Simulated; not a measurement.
# Tb2Ag2Ge2, PBE: a self-consistent calculation at fixed positions

Program: an electronic-structure code (development build), plane waves with its own PAW datasets. The cell is a known structure type with other elements put in, at an estimated volume. It was generated, and needn't be a real material.

## Input

Lengths are in Å, energies in eV and positions fractional. Keys for the starting density, mixing and convergence are left out.

```yaml
crystal:
  lattice:
    - [2.249489, 3.896226, 0.0]
    - [-2.249489, 3.896226, 0.0]
    - [0.0, 0.0, 7.634065]
  atoms:
    - { symbol: Tb, position: [0.0, 0.0, 0.25] }
    - { symbol: Tb, position: [0.0, 0.0, 0.75] }
    - { symbol: Ag, position: [0.3333, 0.3334, 0.0052] }
    - { symbol: Ag, position: [0.6666, 0.6667, 0.5052] }
    - { symbol: Ge, position: [0.3333, 0.3334, 0.4547] }
    - { symbol: Ge, position: [0.6666, 0.6667, 0.9547] }
kpoints:
  mp_grid: { grid: [5, 5, 3], shift: [0.0, 0.0, 0.5] }
magnetization:
  spin_polarized: false
scf:
  occupations: { method: fermi_dirac, width: 0.0805 }
  lower_state_search: "off"
hamiltonian:
  pseudopotentials: { kind: paw }
  xc: pbe
basis:
  ecutwfc: 420
```

## Result

- Free energy: -43651.4938 eV per cell, -7275.2490 eV per atom (its zero depends on the PAW datasets)
- Energy extrapolated to zero smearing: -43650.8453 eV per cell
- Valence electrons: 104
- k-points at the start of the run: 24
- Spin: not polarised

Electrons near each atom are the smooth valence density's integral over a sphere (radii in Å: Tb 1.40, Ag 1.40, Ge 1.40). The spheres may overlap, only waves up to 11 Å⁻¹ are summed, and the values aren't ionic charges.

| Atom | Electrons |
|---|---|
| Tb 1 | 16.80 |
| Tb 2 | 16.80 |
| Ag 3 | 18.21 |
| Ag 4 | 18.21 |
| Ge 5 | 12.98 |
| Ge 6 | 12.98 |

Long-wave Fourier components of the smooth valence density, as the integral over the cell of the density times exp(-iG·r), in electrons:

| h k l | d, Å | Re | Im |
|---|---|---|---|
| 0 1 0 | 3.896 | 1.69 | 0.01 |
| 1 0 0 | 3.896 | 1.69 | -0.01 |
| 1 1 0 | 3.896 | 1.71 | 0.00 |
| 0 0 2 | 3.817 | 20.3 | 9.97 |
| 0 1 1 | 3.470 | -5.92 | -6.59 |
| 0 1 -1 | 3.470 | 5.92 | -6.60 |
| 1 0 1 | 3.470 | -5.92 | -6.60 |
| 1 0 -1 | 3.470 | 5.92 | -6.59 |
| 1 1 1 | 3.470 | 5.92 | 6.60 |
| 1 1 -1 | 3.470 | -5.92 | 6.60 |
| 0 1 2 | 2.727 | -40.9 | -4.15 |
| 0 1 -2 | 2.727 | -40.9 | 4.16 |
| 1 0 2 | 2.727 | -40.9 | -4.16 |
| 1 0 -2 | 2.727 | -40.9 | 4.15 |

This state isn't known to be the ground state. Spin polarisation was switched off, and a magnetic state may lie much lower.
